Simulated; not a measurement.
# Cr2As2, r2SCAN: a self-consistent calculation at fixed positions

Program: an electronic-structure code (development build), plane waves with its own PAW datasets. The cell is a known structure type with other elements put in, at an estimated volume. It was generated, and needn't be a real material.

## Input

Lengths are in Å, energies in eV and positions fractional. Keys for the starting density, mixing and convergence are left out.

```yaml
crystal:
  lattice:
    - [2.81552184, 2.81552184, 0.0]
    - [-2.81552184, 2.81552184, 0.0]
    - [0.0, 0.0, 5.63104367]
  atoms:
    - { symbol: Cr, position: [0.0, 0.0, 0.0], spin: 3.0 }
    - { symbol: Cr, position: [0.5, 0.5, 0.5], spin: -3.0 }
    - { symbol: As, position: [0.5, 0.0, 0.25] }
    - { symbol: As, position: [0.0, 0.5, 0.75] }
kpoints:
  mp_grid: { grid: [5, 5, 3], shift: [0.5, 0.5, 0.0] }
magnetization:
  spin_polarized: true
scf:
  occupations: { method: fermi_dirac }
hamiltonian:
  pseudopotentials: { kind: paw }
  xc: r2scan
basis:
  ecutwfc: 500
```

## Result

- Free energy: -16494.6176 eV per cell, -4123.6544 eV per atom (its zero depends on the PAW datasets)
- Energy extrapolated to zero smearing: -16494.5836 eV per cell
- Valence electrons: 58
- k-points at the start of the run: 12
- Spin: collinear
- Total spin moment of the cell: about -6.0 μB

Electrons near each atom are the smooth valence density's integral over a sphere (radii in Å: Cr 1.40, As 1.40). The spheres may overlap, only waves up to 11 Å⁻¹ are summed, and the values aren't ionic charges. The spin moments are the program's own, from other spheres that don't overlap.

| Atom | Electrons | Spin moment, μB |
|---|---|---|
| Cr 1 | 13.24 | -3.05 |
| Cr 2 | 13.24 | -3.05 |
| As 3 | 14.32 | 0.29 |
| As 4 | 14.32 | 0.29 |

Long-wave Fourier components of the smooth valence density, as the integral over the cell of the density times exp(-iG·r), in electrons:

| h k l | d, Å | Re | Im |
|---|---|---|---|
| 0 1 1 | 3.251 | 19.6 | -21.3 |
| 0 1 -1 | 3.251 | 19.6 | 21.3 |
| 1 0 1 | 3.251 | 19.6 | 21.3 |
| 1 0 -1 | 3.251 | 19.6 | -21.3 |
| 1 1 0 | 2.816 | -1.35 | 0.00 |
| 1 -1 0 | 2.816 | -1.35 | 0.00 |
| 0 0 2 | 2.816 | -1.34 | 0.00 |
| 0 2 0 | 1.991 | 27.5 | 0.00 |
| 2 0 0 | 1.991 | 27.5 | 0.00 |
| 1 1 2 | 1.991 | 27.5 | 0.00 |
| 1 1 -2 | 1.991 | 27.5 | 0.00 |
| 1 -1 2 | 1.991 | 27.5 | 0.00 |
| 1 -1 -2 | 1.991 | 27.5 | 0.00 |
| 1 2 1 | 1.698 | 10.9 | 11.7 |

This state isn't known to be the ground state.
